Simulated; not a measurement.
# Ni2O6Ba6B2, a composed functional: a self-consistent calculation at fixed positions

Program: an electronic-structure code (development build), plane waves with its own PAW datasets. The cell is a known structure type with other elements put in, at an estimated volume. It was generated, and needn't be a real material.

## Input

Lengths are in Å, energies in eV and positions fractional. Keys for the starting density, mixing and convergence are left out.

```yaml
crystal:
  lattice:
    - [5.473418, 0.0, 0.0]
    - [-2.736709, 4.74012, 0.0]
    - [0.0, 0.0, 13.471657]
  atoms:
    - { symbol: Ni, position: [0.0, 0.0, 0.0] }
    - { symbol: Ni, position: [0.0, 0.0, 0.5] }
    - { symbol: O, position: [0.5225, 0.045, 0.25] }
    - { symbol: O, position: [0.4775, 0.5225, 0.75] }
    - { symbol: O, position: [0.955, 0.4775, 0.25] }
    - { symbol: O, position: [0.4775, 0.955, 0.75] }
    - { symbol: O, position: [0.5225, 0.4775, 0.25] }
    - { symbol: O, position: [0.045, 0.5225, 0.75] }
    - { symbol: Ba, position: [0.33333, 0.66667, 0.09945] }
    - { symbol: Ba, position: [0.66666, 0.33333, 0.59945] }
    - { symbol: Ba, position: [0.33333, 0.66667, 0.40055] }
    - { symbol: Ba, position: [0.66667, 0.33334, 0.90055] }
    - { symbol: B, position: [0.33333, 0.66667, 0.75] }
    - { symbol: B, position: [0.66666, 0.33333, 0.25] }
    - { symbol: Ba, position: [0.0, 0.0, 0.25] }
    - { symbol: Ba, position: [0.0, 0.0, 0.75] }
kpoints:
  mp_grid: { grid: [4, 4, 2], shift: [0.0, 0.0, 0.5] }
magnetization:
  spin_polarized: false
scf:
  occupations: { method: fermi_dirac }
  lower_state_search: "off"
hamiltonian:
  pseudopotentials: { kind: paw }
  xc: { exchange: { rpbe: 0.43, b88: 0.57 }, correlation: pbe }
basis:
  ecutwfc: 420
```

## Result

- Free energy: -51237.1865 eV per cell, -3202.3242 eV per atom (its zero depends on the PAW datasets)
- Energy extrapolated to zero smearing: -51237.0738 eV per cell
- Valence electrons: 138
- k-points at the start of the run: 4
- Spin: not polarised

Electrons near each atom are the smooth valence density's integral over a sphere (radii in Å: Ni 1.38, O 0.95, Ba 1.40, B 1.15). The spheres may overlap, only waves up to 11 Å⁻¹ are summed, and the values aren't ionic charges.

| Atom | Electrons |
|---|---|
| Ni 1 | 17.29 |
| Ni 2 | 17.29 |
| O 3 | 5.88 |
| O 4 | 5.88 |
| O 5 | 5.88 |
| O 6 | 5.88 |
| O 7 | 5.88 |
| O 8 | 5.88 |
| Ba 9 | 7.37 |
| Ba 10 | 7.37 |
| Ba 11 | 7.37 |
| Ba 12 | 7.37 |
| B 13 | 5.50 |
| B 14 | 5.50 |
| Ba 15 | 7.43 |
| Ba 16 | 7.43 |

Long-wave Fourier components of the smooth valence density, as its integral over the cell times exp(-iG·r), in electrons:

| h k l | d, Å | Re | Im |
|---|---|---|---|
| 0 0 2 | 6.736 | -11.2 | 0.00 |
| 0 1 0 | 4.740 | 19.2 | 0.00 |
| 1 0 0 | 4.740 | 19.2 | 0.00 |
| 1 -1 0 | 4.740 | 19.2 | 0.00 |
| 0 1 1 | 4.471 | 2.55 | 0.00 |
| 0 1 -1 | 4.471 | -2.55 | 0.00 |
| 1 0 1 | 4.471 | -2.55 | 0.00 |
| 1 0 -1 | 4.471 | 2.55 | 0.00 |
| 1 -1 1 | 4.471 | 2.55 | 0.00 |
| 1 -1 -1 | 4.471 | -2.55 | 0.00 |
| 0 1 2 | 3.877 | 29.4 | 0.00 |
| 0 1 -2 | 3.877 | 29.4 | 0.00 |
| 1 0 2 | 3.877 | 29.4 | 0.00 |
| 1 0 -2 | 3.877 | 29.4 | 0.00 |

This state isn't known to be the ground state.
